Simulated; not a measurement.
# Rh2O4, PBE +U with spin-orbit coupling: a self-consistent calculation at fixed positions

Program: an electronic-structure code (development build), plane waves with its own PAW datasets. The cell is a known structure type with other elements put in, at an estimated volume. It was generated, and needn't be a real material.

## Input

Lengths are in Å, energies in eV and positions fractional. Keys for the starting density, mixing and convergence are left out.

```yaml
crystal:
  lattice:
    - [4.53647236, 0.0, 0.0]
    - [0.0, 4.53647236, 0.0]
    - [0.0, 0.0, 2.98205771]
  atoms:
    - { symbol: Rh, position: [0.0, 0.0, 0.0] }
    - { symbol: Rh, position: [0.5, 0.5, 0.5] }
    - { symbol: O, position: [0.304, 0.304, 0.0] }
    - { symbol: O, position: [0.696, 0.696, 0.0] }
    - { symbol: O, position: [0.804, 0.196, 0.5] }
    - { symbol: O, position: [0.196, 0.804, 0.5] }
kpoints:
  mp_grid: { grid: [4, 4, 6], shift: [0.5, 0.5, 0.5] }
magnetization:
  noncollinear: true
  spin_orbit: true
scf:
  occupations: { method: gaussian, width: 0.063 }
hamiltonian:
  pseudopotentials: { kind: paw_fr }
  xc: pbe
  hubbard:
    projectors: all-electron-ortho-atomic
    sites: [{ species: Rh, l: d, u_eff: 2.19 }]
basis:
  ecutwfc: 420
```

## Result

- Free energy: -15070.6358 eV per cell, -2511.7726 eV per atom (its zero depends on the PAW datasets)
- Energy extrapolated to zero smearing: -15070.6303 eV per cell
- Valence electrons: 58
- k-points at the start of the run: 9
- Spin: spinor wavefunctions, with every site's spin moment under 0.01 μB

Electrons near each atom are the smooth valence density's integral over a sphere (radii in Å: Rh 1.40, O 0.95). The spheres may overlap, only waves up to 11 Å⁻¹ are summed, and the values aren't ionic charges.

| Atom | Electrons |
|---|---|
| Rh 1 | 17.14 |
| Rh 2 | 17.14 |
| O 3 | 5.73 |
| O 4 | 5.73 |
| O 5 | 5.73 |
| O 6 | 5.73 |

Eigenvalues of the Hubbard occupation matrices (spin and orbital together):

- Rh 1 4d: 0.45 0.45 0.47 0.47 0.84 0.84 0.91 0.91 0.98 0.98
- Rh 2 4d: 0.45 0.45 0.47 0.47 0.84 0.84 0.91 0.91 0.98 0.98

Long-wave Fourier components of the smooth valence density, as its integral over the cell times exp(-iG·r), in electrons:

| h k l | d, Å | Re | Im |
|---|---|---|---|
| 1 1 0 | 3.208 | 24.1 | 0.00 |
| 1 -1 0 | 3.208 | 24.1 | 0.00 |
| 0 1 1 | 2.492 | 12.6 | 0.00 |
| 0 1 -1 | 2.492 | 12.6 | 0.00 |
| 1 0 1 | 2.492 | 12.6 | 0.00 |
| 1 0 -1 | 2.492 | 12.6 | 0.00 |
| 0 2 0 | 2.268 | 5.11 | 0.00 |
| 2 0 0 | 2.268 | 5.11 | 0.00 |
| 1 1 1 | 2.184 | -11.8 | 0.00 |
| 1 1 -1 | 2.184 | -11.8 | 0.00 |
| 1 -1 1 | 2.184 | 11.8 | 0.00 |
| 1 -1 -1 | 2.184 | 11.8 | 0.00 |
| 1 2 0 | 2.029 | 7.26 | 0.00 |
| 1 -2 0 | 2.029 | -7.26 | 0.00 |

This state isn't known to be the ground state.
